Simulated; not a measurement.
# Si2As, r2SCAN: a self-consistent calculation at fixed positions

Program: an electronic-structure code (development build), plane waves with its own PAW datasets. The cell is a known structure type with other elements put in, then strained and with its atoms displaced. It was generated, and needn't be a real material.

## Input

Lengths are in Å, energies in eV and positions fractional. Keys for the starting density, mixing and convergence are left out.

```yaml
crystal:
  lattice:
    - [-0.008091, 3.301384, -0.006013]
    - [3.264043, -0.00805, 0.001695]
    - [1.625896, 1.654008, -3.971583]
  atoms:
    - { symbol: Si, position: [0.385087, 0.335982, 0.311428] }
    - { symbol: Si, position: [0.612068, 0.579197, 0.759487] }
    - { symbol: As, position: [0.945856, 0.941637, 0.027702] }
kpoints:
  mp_grid: { grid: [6, 6, 5], shift: [0.0, 0.5, 0.5] }
magnetization:
  spin_polarized: false
scf:
  occupations: { method: fermi_dirac }
  lower_state_search: "off"
hamiltonian:
  pseudopotentials: { kind: paw }
  xc: r2scan
basis:
  ecutwfc: 500
```

## Result

- Free energy: -6139.4261 eV per cell, -2046.4754 eV per atom (its zero depends on the PAW datasets)
- Energy extrapolated to zero smearing: -6139.4046 eV per cell
- Valence electrons: 23
- k-points at the start of the run: 90
- Spin: not polarised

Electrons near each atom are the smooth valence density's integral over a sphere (radii in Å: Si 1.40, As 1.40). The spheres may overlap, only waves up to 11 Å⁻¹ are summed, and the values aren't ionic charges.

| Atom | Electrons |
|---|---|
| Si 1 | 3.68 |
| Si 2 | 3.66 |
| As 3 | 14.52 |

Long-wave Fourier components of the smooth valence density, as its integral over the cell times exp(-iG·r), in electrons:

| h k l | d, Å | Re | Im |
|---|---|---|---|
| 0 0 1 | 3.969 | 10.9 | -1.90 |
| 1 0 1 | 3.052 | 8.85 | 1.93 |
| 1 0 0 | 3.044 | 7.85 | 3.38 |
| 0 1 0 | 3.020 | 7.88 | 3.20 |
| 0 1 1 | 3.018 | 8.65 | 1.88 |
| 1 -1 0 | 2.327 | 8.95 | -0.40 |
| 1 1 1 | 2.315 | 7.73 | 4.21 |
| 1 0 2 | 2.068 | 7.42 | -0.09 |
| 1 0 -1 | 2.061 | 6.41 | 3.60 |
| 0 1 -1 | 2.057 | 6.29 | 3.77 |
| 0 1 2 | 2.054 | 7.35 | 0.14 |
| 1 -1 1 | 2.010 | 7.12 | -1.49 |
| 1 -1 -1 | 2.005 | 7.18 | 1.06 |
| 1 1 2 | 2.002 | 6.78 | 2.51 |

This state isn't known to be the ground state.
